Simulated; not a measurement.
# Pb2Br2F2, PBE: a self-consistent calculation at fixed positions

Program: an electronic-structure code (development build), plane waves with its own PAW datasets. The cell is disordered. It was generated, and needn't be a real material.

## Input

Lengths are in Å, energies in eV and positions fractional. Keys for the starting density, mixing and convergence are left out.

```yaml
crystal:
  lattice:
    - [5.20538, -0.72027, 0.212543]
    - [0.023777, 5.197902, 0.711505]
    - [-0.004926, 0.152711, 5.231422]
  atoms:
    - { symbol: Pb, position: [0.225605, 0.308293, 0.219798] }
    - { symbol: Pb, position: [0.575637, 0.467006, 0.68994] }
    - { symbol: Br, position: [0.816911, 0.012797, 0.618076] }
    - { symbol: Br, position: [0.274172, 0.884354, 0.865036] }
    - { symbol: F, position: [0.467247, 0.819605, 0.290868] }
    - { symbol: F, position: [0.854959, 0.813359, 0.216072] }
kpoints:
  mp_grid: { grid: [4, 4, 4], shift: [0.0, 0.5, 0.0] }
magnetization:
  spin_polarized: false
scf:
  occupations: { method: fermi_dirac }
  lower_state_search: "off"
hamiltonian:
  pseudopotentials: { kind: paw }
  xc: pbe
basis:
  ecutwfc: 420
```

## Result

- Free energy: -30993.0568 eV per cell, -5165.5095 eV per atom (its zero depends on the PAW datasets)
- Energy extrapolated to zero smearing: -30992.9949 eV per cell
- Valence electrons: 56
- k-points at the start of the run: 32
- Spin: not polarised

Electrons near each atom are the smooth valence density's integral over a sphere (radii in Å: Pb 1.40, Br 1.40, F 0.96). The spheres may overlap, only waves up to 11 Å⁻¹ are summed, and the values aren't ionic charges.

| Atom | Electrons |
|---|---|
| Pb 1 | 11.75 |
| Pb 2 | 11.84 |
| Br 3 | 6.02 |
| Br 4 | 6.01 |
| F 5 | 6.59 |
| F 6 | 6.59 |

Long-wave Fourier components of the smooth valence density, as its integral over the cell times exp(-iG·r), in electrons:

| h k l | d, Å | Re | Im |
|---|---|---|---|
| 1 0 0 | 5.209 | -9.08 | -2.31 |
| 0 0 1 | 5.154 | -2.60 | -5.91 |
| 0 1 0 | 5.129 | 0.01 | 2.79 |
| 0 1 1 | 3.991 | 4.01 | -3.87 |
| 1 -1 0 | 3.926 | 15.7 | 3.32 |
| 1 0 1 | 3.773 | -4.63 | -13.2 |
| 1 0 -1 | 3.563 | 12.0 | -0.75 |
| 1 1 0 | 3.433 | -0.62 | -0.81 |
| 0 1 -1 | 3.360 | -1.55 | 5.70 |
| 1 -1 -1 | 3.263 | -12.4 | 1.85 |
| 1 1 1 | 3.081 | -1.29 | 20.2 |
| 1 -1 1 | 2.999 | 9.42 | -6.12 |
| 1 1 -1 | 2.676 | -6.50 | -16.9 |
| 2 0 0 | 2.604 | -2.41 | 2.05 |

This state isn't known to be the ground state.
